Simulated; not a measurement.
# V4Si4Pr2, PBE: a self-consistent calculation at fixed positions

Program: an electronic-structure code (development build), plane waves with its own PAW datasets. The cell is a known structure type with other elements put in, at an estimated volume. It was generated, and needn't be a real material.

## Input

Lengths are in Å, energies in eV and positions fractional. Keys for the starting density, mixing and convergence are left out.

```yaml
crystal:
  lattice:
    - [2.10970508, 6.32911525, -4.9032579]
    - [4.21941016, 0.0, 0.0]
    - [-2.10970508, 2.10970508, 4.9032579]
  atoms:
    - { symbol: V, position: [0.125, 0.25, 0.625], spin: 2.0 }
    - { symbol: V, position: [0.625, 0.25, 0.125], spin: -2.0 }
    - { symbol: V, position: [0.375, 0.75, 0.875], spin: 2.0 }
    - { symbol: V, position: [0.875, 0.75, 0.375], spin: -2.0 }
    - { symbol: Si, position: [0.3125, 0.375, 0.0625], spin: 0.0 }
    - { symbol: Si, position: [0.8125, 0.375, 0.5625], spin: 0.0 }
    - { symbol: Si, position: [0.1875, 0.625, 0.4375], spin: 0.0 }
    - { symbol: Si, position: [0.6875, 0.625, 0.9375], spin: 0.0 }
    - { symbol: Pr, position: [0.0, 0.0, 0.0], spin: 2.0 }
    - { symbol: Pr, position: [0.5, 0.0, 0.5], spin: -2.0 }
kpoints:
  mp_grid: { grid: [3, 5, 4], shift: [0.5, 0.0, 0.5] }
magnetization:
  spin_polarized: true
scf:
  occupations: { method: fermi_dirac }
hamiltonian:
  pseudopotentials: { kind: paw }
  xc: pbe
basis:
  ecutwfc: 420
```

## Result

- Free energy: -28066.0922 eV per cell, -2806.6092 eV per atom (its zero depends on the PAW datasets)
- Energy extrapolated to zero smearing: -28065.7701 eV per cell
- Valence electrons: 94
- k-points at the start of the run: 30
- Spin: collinear
- Total spin moment of the cell: about 0.0 μB

Electrons near each atom are the smooth valence density's integral over a sphere (radii in Å: V 1.40, Si 1.40, Pr 1.40). The spheres may overlap, only waves up to 11 Å⁻¹ are summed, and the values aren't ionic charges. The spin moments are the program's own, from other spheres that don't overlap.

| Atom | Electrons | Spin moment, μB |
|---|---|---|
| V 1 | 12.37 | 0.06 |
| V 2 | 12.37 | -0.06 |
| V 3 | 12.37 | -0.06 |
| V 4 | 12.37 | 0.06 |
| Si 5 | 3.75 | 0.00 |
| Si 6 | 3.75 | 0.00 |
| Si 7 | 3.75 | 0.00 |
| Si 8 | 3.75 | 0.00 |
| Pr 9 | 10.46 | 1.98 |
| Pr 10 | 10.46 | -1.98 |

Long-wave Fourier components of the smooth valence density, as its integral over the cell times exp(-iG·r), in electrons:

| h k l | d, Å | Re | Im |
|---|---|---|---|
| 1 0 -1 | 4.903 | -25.0 | 0.00 |
| 2 0 0 | 3.876 | 9.76 | 0.00 |
| 1 0 1 | 3.876 | 9.77 | 0.00 |
| 0 1 0 | 3.876 | 9.77 | 0.00 |
| 1 1 -1 | 3.876 | 9.77 | 0.00 |
| 1 -1 1 | 2.984 | -17.8 | 0.00 |
| 2 1 0 | 2.984 | -17.8 | 0.00 |
| 3 0 -1 | 2.584 | 10.8 | 0.00 |
| 0 0 2 | 2.584 | 10.8 | 0.00 |
| 1 -1 -1 | 2.584 | 10.8 | 0.00 |
| 2 1 -2 | 2.584 | 10.8 | 0.00 |
| 2 -1 0 | 2.549 | 37.5 | 0.00 |
| 3 1 -1 | 2.549 | 37.5 | 0.00 |
| 0 1 -2 | 2.549 | 37.5 | 0.00 |

This state isn't known to be the ground state. An open f shell has many self-consistent states, and a run often ends in a higher one.
